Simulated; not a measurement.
# Br4PtK2, HSE06: a self-consistent calculation at fixed positions

Program: an electronic-structure code (development build), plane waves with its own PAW datasets. The cell is a known structure type with other elements put in, at an estimated volume. It was generated, and needn't be a real material.

## Input

Lengths are in Å, energies in eV and positions fractional. Keys for the starting density, mixing and convergence are left out.

```yaml
crystal:
  lattice:
    - [7.497103, 0.0, 0.0]
    - [0.0, 7.497103, 0.0]
    - [0.0, 0.0, 4.36024]
  atoms:
    - { symbol: Br, position: [0.23323, 0.23323, 0.0] }
    - { symbol: Br, position: [0.76677, 0.23323, 0.0] }
    - { symbol: Br, position: [0.76677, 0.76677, 0.0] }
    - { symbol: Br, position: [0.23323, 0.76677, 0.0] }
    - { symbol: Pt, position: [0.0, 0.0, 0.0] }
    - { symbol: K, position: [0.5, 0.0, 0.5] }
    - { symbol: K, position: [0.0, 0.5, 0.5] }
kpoints:
  mp_grid: { grid: [1, 1, 3], shift: [0, 0, 0] }
magnetization:
  spin_polarized: false
scf:
  occupations: { method: fermi_dirac, width: 0.0235 }
hamiltonian:
  pseudopotentials: { kind: paw }
  xc: hse06
basis:
  ecutwfc: 420
```

## Result

The hybrid ran on the mesh above. Its free energy and density were then corrected to a 3×3×4 mesh, by adding the change that a PBE run showed between the two meshes.

- Free energy: -26751.4353 eV per cell, -3821.6336 eV per atom (its zero depends on the PAW datasets)
- Valence electrons: 64
- k-points at the start of the run: 2
- Spin: not polarised

Electrons near each atom are the smooth valence density's integral over a sphere (radii in Å: Br 1.40, Pt 1.40, K 1.40). The spheres may overlap, only waves up to 11 Å⁻¹ are summed, and the values aren't ionic charges.

| Atom | Electrons |
|---|---|
| Br 1 | 6.14 |
| Br 2 | 6.14 |
| Br 3 | 6.14 |
| Br 4 | 6.14 |
| Pt 5 | 16.95 |
| K 6 | 7.80 |
| K 7 | 7.80 |

Long-wave Fourier components of the smooth valence density, as its integral over the cell times exp(-iG·r), in electrons:

| h k l | d, Å | Re | Im |
|---|---|---|---|
| 0 1 0 | 7.497 | 19.1 | 0.00 |
| 1 0 0 | 7.497 | 19.1 | 0.00 |
| 1 1 0 | 5.301 | 1.10 | 0.00 |
| 1 -1 0 | 5.301 | 1.10 | 0.00 |
| 0 0 1 | 4.360 | 19.4 | 0.00 |
| 0 1 1 | 3.769 | 14.5 | 0.00 |
| 0 1 -1 | 3.769 | 14.5 | 0.00 |
| 1 0 1 | 3.769 | 14.5 | 0.00 |
| 1 0 -1 | 3.769 | 14.5 | 0.00 |
| 0 2 0 | 3.749 | 9.10 | 0.00 |
| 2 0 0 | 3.749 | 9.10 | 0.00 |
| 1 1 1 | 3.368 | 23.0 | 0.00 |
| 1 1 -1 | 3.368 | 23.0 | 0.00 |
| 1 -1 1 | 3.368 | 23.0 | 0.00 |

This state isn't known to be the ground state.
